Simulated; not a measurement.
# Ni2F4, r2SCAN: a self-consistent calculation at fixed positions

Program: an electronic-structure code (development build), plane waves with its own PAW datasets. The cell is a known structure type with other elements put in, then strained and with its atoms displaced. It was generated, and needn't be a real material.

## Input

Lengths are in Å, energies in eV and positions fractional. Keys for the starting density, mixing and convergence are left out.

```yaml
crystal:
  lattice:
    - [4.858116, -0.038755, 0.007233]
    - [-0.038755, 4.908027, 0.012022]
    - [0.004939, 0.008209, 3.269597]
  atoms:
    - { symbol: Ni, position: [0.989584, 0.950987, 0.000462] }
    - { symbol: Ni, position: [0.493843, 0.483472, 0.517896] }
    - { symbol: F, position: [0.308986, 0.294896, 0.004773] }
    - { symbol: F, position: [0.189127, 0.792993, 0.491162] }
    - { symbol: F, position: [0.711598, 0.681965, 0.982154] }
    - { symbol: F, position: [0.803434, 0.197009, 0.480931] }
kpoints:
  mp_grid: { grid: [4, 4, 6], shift: [0.0, 0.5, 0.0] }
magnetization:
  spin_polarized: false
scf:
  occupations: { method: gaussian, width: 0.0653 }
  lower_state_search: "off"
hamiltonian:
  pseudopotentials: { kind: paw }
  xc: r2scan
basis:
  ecutwfc: 500
```

## Result

- Free energy: -14927.1259 eV per cell, -2487.8543 eV per atom (its zero depends on the PAW datasets)
- Energy extrapolated to zero smearing: -14927.1185 eV per cell
- Valence electrons: 64
- k-points at the start of the run: 48
- Spin: not polarised

Electrons near each atom are the smooth valence density's integral over a sphere (radii in Å: Ni 1.38, F 0.96). The spheres may overlap, only waves up to 11 Å⁻¹ are summed, and the values aren't ionic charges.

| Atom | Electrons |
|---|---|
| Ni 1 | 17.30 |
| Ni 2 | 17.15 |
| F 3 | 6.68 |
| F 4 | 6.70 |
| F 5 | 6.71 |
| F 6 | 6.66 |

Long-wave Fourier components of the smooth valence density, as its integral over the cell times exp(-iG·r), in electrons:

| h k l | d, Å | Re | Im |
|---|---|---|---|
| 0 1 0 | 4.907 | -1.29 | 2.87 |
| 1 0 0 | 4.858 | 0.64 | 0.79 |
| 1 -1 0 | 3.480 | 30.3 | -5.86 |
| 1 1 0 | 3.425 | 29.6 | 7.77 |
| 0 0 1 | 3.270 | 0.08 | 0.99 |
| 0 1 1 | 2.727 | 17.5 | 2.86 |
| 1 0 1 | 2.716 | 18.5 | -0.43 |
| 0 1 -1 | 2.715 | 19.1 | 6.75 |
| 1 0 -1 | 2.709 | 19.1 | 3.32 |
| 0 2 0 | 2.454 | 6.71 | 8.00 |
| 2 0 0 | 2.429 | 9.15 | 3.18 |
| 1 -1 -1 | 2.385 | 16.0 | -5.76 |
| 1 -1 1 | 2.381 | 16.7 | -1.07 |
| 1 1 1 | 2.372 | -17.0 | 2.30 |

This state isn't known to be the ground state.
